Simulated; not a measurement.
# Ta2F7SrLi2, PBE: a self-consistent calculation at fixed positions

Program: an electronic-structure code (development build), plane waves with its own PAW datasets. The cell is a known structure type with other elements put in, then strained and with its atoms displaced. It was generated, and needn't be a real material.

## Input

Lengths are in Å, energies in eV and positions fractional. Keys for the starting density, mixing and convergence are left out.

```yaml
crystal:
  lattice:
    - [-0.014158, 4.235126, 0.0001]
    - [4.247873, -0.014158, 0.000244]
    - [2.116295, 2.110255, -9.869311]
  atoms:
    - { symbol: Ta, position: [0.376896, 0.397111, 0.235699] }
    - { symbol: Ta, position: [0.617167, 0.628893, 0.762641] }
    - { symbol: F, position: [0.300988, 0.288311, 0.436638] }
    - { symbol: F, position: [0.697215, 0.720514, 0.557604] }
    - { symbol: F, position: [0.603347, 0.111703, 0.789671] }
    - { symbol: F, position: [0.113172, 0.591734, 0.79145] }
    - { symbol: F, position: [0.395251, 0.903301, 0.209463] }
    - { symbol: F, position: [0.895263, 0.407756, 0.201415] }
    - { symbol: Sr, position: [0.985559, 0.982243, 0.004353] }
    - { symbol: F, position: [0.51862, 0.507362, 0.0025] }
    - { symbol: Li, position: [0.756632, 0.231095, 0.497026] }
    - { symbol: Li, position: [0.240847, 0.741526, 0.498175] }
kpoints:
  mp_grid: { grid: [4, 4, 2], shift: [0.5, 0.5, 0.5] }
magnetization:
  spin_polarized: false
scf:
  occupations: { method: gaussian, width: 0.0359 }
  lower_state_search: "off"
hamiltonian:
  pseudopotentials: { kind: paw }
  xc: pbe
basis:
  ecutwfc: 420
```

## Result

- Free energy: -29478.5241 eV per cell, -2456.5437 eV per atom (its zero depends on the PAW datasets)
- Energy extrapolated to zero smearing: -29478.5160 eV per cell
- Valence electrons: 91
- k-points at the start of the run: 16
- Spin: not polarised

Electrons near each atom are the smooth valence density's integral over a sphere (radii in Å: Ta 1.40, F 0.96, Sr 1.40, Li 1.40). The spheres may overlap, only waves up to 11 Å⁻¹ are summed, and the values aren't ionic charges.

| Atom | Electrons |
|---|---|
| Ta 1 | 11.38 |
| Ta 2 | 11.33 |
| F 3 | 6.75 |
| F 4 | 6.74 |
| F 5 | 6.72 |
| F 6 | 6.72 |
| F 7 | 6.73 |
| F 8 | 6.73 |
| Sr 9 | 7.95 |
| F 10 | 6.68 |
| Li 11 | 2.65 |
| Li 12 | 2.65 |

Long-wave Fourier components of the smooth valence density, as its integral over the cell times exp(-iG·r), in electrons:

| h k l | d, Å | Re | Im |
|---|---|---|---|
| 0 0 1 | 9.870 | 6.83 | -0.56 |
| 0 0 2 | 4.935 | -14.0 | -0.86 |
| 0 1 0 | 4.153 | -16.0 | 1.70 |
| 0 1 1 | 4.153 | -14.5 | 1.25 |
| 1 0 0 | 4.141 | -16.5 | 0.76 |
| 1 0 1 | 4.141 | -13.4 | 0.75 |
| 0 1 -1 | 3.569 | 14.1 | -0.05 |
| 0 1 2 | 3.568 | 15.7 | 0.55 |
| 1 0 -1 | 3.561 | 16.6 | 1.51 |
| 1 0 2 | 3.561 | 15.1 | 1.54 |
| 0 0 3 | 3.290 | -17.6 | -1.78 |
| 1 -1 0 | 3.009 | 8.87 | 1.25 |
| 1 1 1 | 2.989 | 8.48 | -0.90 |
| 0 1 -2 | 2.892 | 1.06 | 0.52 |

This state isn't known to be the ground state.
